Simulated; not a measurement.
# Se6Te6, a composed functional: a self-consistent calculation at fixed positions

Program: an electronic-structure code (development build), plane waves with its own PAW datasets. The cell is a known structure type with other elements put in, then strained and with its atoms displaced. It was generated, and needn't be a real material.

## Input

Lengths are in Å, energies in eV and positions fractional. Keys for the starting density, mixing and convergence are left out.

```yaml
crystal:
  lattice:
    - [4.438351, -0.003374, 0.027187]
    - [-2.222097, 3.874192, -0.035275]
    - [0.116903, -0.107656, 18.819997]
  atoms:
    - { symbol: Se, position: [0.9629, 0.956588, 0.064625] }
    - { symbol: Se, position: [0.008631, 0.947941, 0.563085] }
    - { symbol: Se, position: [0.996351, 0.983779, 0.431773] }
    - { symbol: Se, position: [0.987756, 0.965364, 0.925252] }
    - { symbol: Te, position: [0.328647, 0.69356, 0.110174] }
    - { symbol: Te, position: [0.671517, 0.390752, 0.602698] }
    - { symbol: Te, position: [0.364715, 0.71139, 0.394438] }
    - { symbol: Te, position: [0.693347, 0.30098, 0.90056] }
    - { symbol: Te, position: [0.287666, 0.646274, 0.75621] }
    - { symbol: Te, position: [0.72518, 0.387359, 0.256795] }
    - { symbol: Se, position: [0.334679, 0.639045, 0.238121] }
    - { symbol: Se, position: [0.697153, 0.341117, 0.745344] }
kpoints:
  mp_grid: { grid: [5, 5, 1], shift: [0.0, 0.0, 0.5] }
magnetization:
  spin_polarized: false
scf:
  occupations: { method: fermi_dirac }
  lower_state_search: "off"
hamiltonian:
  pseudopotentials: { kind: paw }
  xc: { exchange: { rpbe: 0.44, slater: 0.56 }, correlation: lda }
basis:
  ecutwfc: 420
```

## Result

- Free energy: -74179.1822 eV per cell, -6181.5985 eV per atom (its zero depends on the PAW datasets)
- Energy extrapolated to zero smearing: -74179.0645 eV per cell
- Valence electrons: 192
- k-points at the start of the run: 13
- Spin: not polarised

Electrons near each atom are the smooth valence density's integral over a sphere (radii in Å: Se 1.40, Te 1.40). The spheres may overlap, only waves up to 11 Å⁻¹ are summed, and the values aren't ionic charges.

| Atom | Electrons |
|---|---|
| Se 1 | 15.07 |
| Se 2 | 15.26 |
| Se 3 | 15.13 |
| Se 4 | 15.14 |
| Te 5 | 14.23 |
| Te 6 | 14.27 |
| Te 7 | 14.16 |
| Te 8 | 14.17 |
| Te 9 | 14.30 |
| Te 10 | 14.28 |
| Se 11 | 15.41 |
| Se 12 | 15.32 |

Long-wave Fourier components of the smooth valence density, as its integral over the cell times exp(-iG·r), in electrons:

| h k l | d, Å | Re | Im |
|---|---|---|---|
| 0 0 1 | 18.818 | 0.22 | -0.58 |
| 0 0 2 | 9.409 | -4.66 | 0.82 |
| 0 0 3 | 6.273 | -4.15 | 1.29 |
| 0 0 4 | 4.705 | 0.51 | 2.72 |
| 0 1 0 | 3.872 | -0.78 | 15.7 |
| 1 -1 0 | 3.853 | -1.09 | -7.14 |
| 1 0 0 | 3.848 | 12.6 | 6.84 |
| 0 1 -1 | 3.801 | -23.8 | -1.12 |
| 1 -1 1 | 3.787 | 21.0 | 4.75 |
| 0 1 1 | 3.784 | 29.0 | -1.32 |
| 1 0 1 | 3.774 | -20.7 | 5.76 |
| 1 0 -1 | 3.767 | 24.4 | -2.73 |
| 0 0 5 | 3.764 | 0.40 | 4.03 |
| 1 -1 -1 | 3.763 | -32.0 | 9.72 |

This state isn't known to be the ground state.
